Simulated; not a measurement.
# Ba2Re4F8, r2SCAN: a self-consistent calculation at fixed positions

Program: an electronic-structure code (development build), plane waves with its own PAW datasets. The cell is a known structure type with other elements put in, at an estimated volume. It was generated, and needn't be a real material.

## Input

Lengths are in Å, energies in eV and positions fractional. Keys for the starting density, mixing and convergence are left out.

```yaml
crystal:
  lattice:
    - [5.482044, 0.0, 0.0]
    - [-2.741022, 4.747593, 0.0]
    - [0.0, 0.0, 9.210547]
  atoms:
    - { symbol: Ba, position: [0.0, 0.0, 0.25] }
    - { symbol: Ba, position: [0.0, 0.0, 0.75] }
    - { symbol: Re, position: [0.33333, 0.66667, 0.046], spin: 2.0 }
    - { symbol: Re, position: [0.66667, 0.33333, 0.546], spin: 2.0 }
    - { symbol: Re, position: [0.33333, 0.66667, 0.454], spin: -2.0 }
    - { symbol: Re, position: [0.66667, 0.33333, 0.954], spin: -2.0 }
    - { symbol: F, position: [0.33333, 0.66667, 0.25] }
    - { symbol: F, position: [0.66667, 0.33333, 0.75] }
    - { symbol: F, position: [0.647, 0.0, 0.0] }
    - { symbol: F, position: [0.647, 0.647, 0.5] }
    - { symbol: F, position: [0.0, 0.647, 0.0] }
    - { symbol: F, position: [0.353, 0.0, 0.5] }
    - { symbol: F, position: [0.353, 0.353, 0.0] }
    - { symbol: F, position: [0.0, 0.353, 0.5] }
kpoints:
  mp_grid: { grid: [4, 4, 2], shift: [0.0, 0.0, 0.0] }
magnetization:
  spin_polarized: true
scf:
  occupations: { method: cold, width: 0.0104 }
hamiltonian:
  pseudopotentials: { kind: paw }
  xc: r2scan
basis:
  ecutwfc: 500
```

## Result

- Free energy: -61901.7945 eV per cell, -4421.5567 eV per atom (its zero depends on the PAW datasets)
- Energy extrapolated to zero smearing: -61901.7945 eV per cell
- Valence electrons: 136
- k-points at the start of the run: 8
- Spin: collinear
- Total spin moment of the cell: about 0.0 μB

Electrons near each atom are the smooth valence density's integral over a sphere (radii in Å: Ba 1.40, Re 1.40, F 0.96). The spheres may overlap, only waves up to 11 Å⁻¹ are summed, and the values aren't ionic charges. The spin moments are the program's own, from other spheres that don't overlap.

| Atom | Electrons | Spin moment, μB |
|---|---|---|
| Ba 1 | 7.34 | 0.00 |
| Ba 2 | 7.34 | 0.00 |
| Re 3 | 14.78 | 1.24 |
| Re 4 | 14.78 | 1.24 |
| Re 5 | 14.78 | -1.24 |
| Re 6 | 14.78 | -1.24 |
| F 7 | 6.94 | 0.00 |
| F 8 | 6.94 | 0.00 |
| F 9 | 7.01 | 0.00 |
| F 10 | 7.01 | 0.00 |
| F 11 | 7.01 | 0.00 |
| F 12 | 7.01 | 0.00 |
| F 13 | 7.01 | 0.00 |
| F 14 | 7.01 | 0.00 |

Long-wave Fourier components of the smooth valence density, as its integral over the cell times exp(-iG·r), in electrons:

| h k l | d, Å | Re | Im |
|---|---|---|---|
| 0 1 0 | 4.748 | -19.7 | 0.00 |
| 1 0 0 | 4.748 | -19.7 | 0.00 |
| 1 -1 0 | 4.748 | -19.7 | 0.00 |
| 0 0 2 | 4.605 | 51.0 | 0.00 |
| 0 1 1 | 4.220 | 21.0 | 0.00 |
| 0 1 -1 | 4.220 | -21.0 | 0.00 |
| 1 0 1 | 4.220 | -21.0 | 0.00 |
| 1 0 -1 | 4.220 | 21.0 | 0.00 |
| 1 -1 1 | 4.220 | 21.0 | 0.00 |
| 1 -1 -1 | 4.220 | -21.0 | 0.00 |
| 0 1 2 | 3.306 | -19.7 | 0.00 |
| 0 1 -2 | 3.306 | -19.7 | 0.00 |
| 1 0 2 | 3.306 | -19.7 | 0.00 |
| 1 0 -2 | 3.306 | -19.7 | 0.00 |

This state isn't known to be the ground state.
